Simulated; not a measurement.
# Pd6B3, r2SCAN: a self-consistent calculation at fixed positions

Program: an electronic-structure code (development build), plane waves with its own PAW datasets. The cell is a known structure type with other elements put in, at an estimated volume. It was generated, and needn't be a real material.

## Input

Lengths are in Å, energies in eV and positions fractional. Keys for the starting density, mixing and convergence are left out.

```yaml
crystal:
  lattice:
    - [2.987362, 5.174262, 0.0]
    - [-2.987362, 5.174262, 0.0]
    - [0.0, 0.0, 3.157517]
  atoms:
    - { symbol: Pd, position: [0.2636, 0.7364, 0.0] }
    - { symbol: Pd, position: [0.7364, 0.0, 0.0] }
    - { symbol: Pd, position: [0.0, 0.2636, 0.0] }
    - { symbol: Pd, position: [0.6062, 0.3938, 0.5] }
    - { symbol: Pd, position: [0.3938, 0.0, 0.5] }
    - { symbol: Pd, position: [0.0, 0.6062, 0.5] }
    - { symbol: B, position: [0.33333, 0.33334, 0.0] }
    - { symbol: B, position: [0.66667, 0.66666, 0.0] }
    - { symbol: B, position: [0.0, 0.0, 0.5] }
kpoints:
  mp_grid: { grid: [4, 4, 6], shift: [0.0, 0.0, 0.0] }
magnetization:
  spin_polarized: false
scf:
  occupations: { method: tetrahedron }
  lower_state_search: "off"
hamiltonian:
  pseudopotentials: { kind: paw }
  xc: r2scan
basis:
  ecutwfc: 500
```

## Result

- Free energy: -42383.4067 eV per cell, -4709.2674 eV per atom (its zero depends on the PAW datasets)
- Valence electrons: 117
- k-points at the start of the run: 16
- Spin: not polarised

Electrons near each atom are the smooth valence density's integral over a sphere (radii in Å: Pd 1.40, B 1.15). The spheres may overlap, only waves up to 11 Å⁻¹ are summed, and the values aren't ionic charges.

| Atom | Electrons |
|---|---|
| Pd 1 | 17.96 |
| Pd 2 | 17.96 |
| Pd 3 | 17.96 |
| Pd 4 | 17.72 |
| Pd 5 | 17.72 |
| Pd 6 | 17.72 |
| B 7 | 2.76 |
| B 8 | 2.76 |
| B 9 | 3.02 |

Long-wave Fourier components of the smooth valence density, as its integral over the cell times exp(-iG·r), in electrons:

| h k l | d, Å | Re | Im |
|---|---|---|---|
| 0 1 0 | 5.174 | 3.97 | 0.00 |
| 1 0 0 | 5.174 | 3.97 | 0.00 |
| 1 1 0 | 5.174 | 3.97 | 0.00 |
| 0 0 1 | 3.158 | 1.33 | 0.00 |
| 1 2 0 | 2.987 | -25.1 | -0.58 |
| 1 -1 0 | 2.987 | -25.1 | -0.58 |
| 2 1 0 | 2.987 | -25.1 | 0.58 |
| 0 1 1 | 2.695 | 12.7 | 0.00 |
| 0 1 -1 | 2.695 | 12.7 | 0.00 |
| 1 0 1 | 2.695 | 12.7 | 0.00 |
| 1 0 -1 | 2.695 | 12.7 | 0.00 |
| 1 1 1 | 2.695 | 12.7 | 0.00 |
| 1 1 -1 | 2.695 | 12.7 | 0.00 |
| 0 2 0 | 2.587 | 5.10 | 0.00 |

This state isn't known to be the ground state.
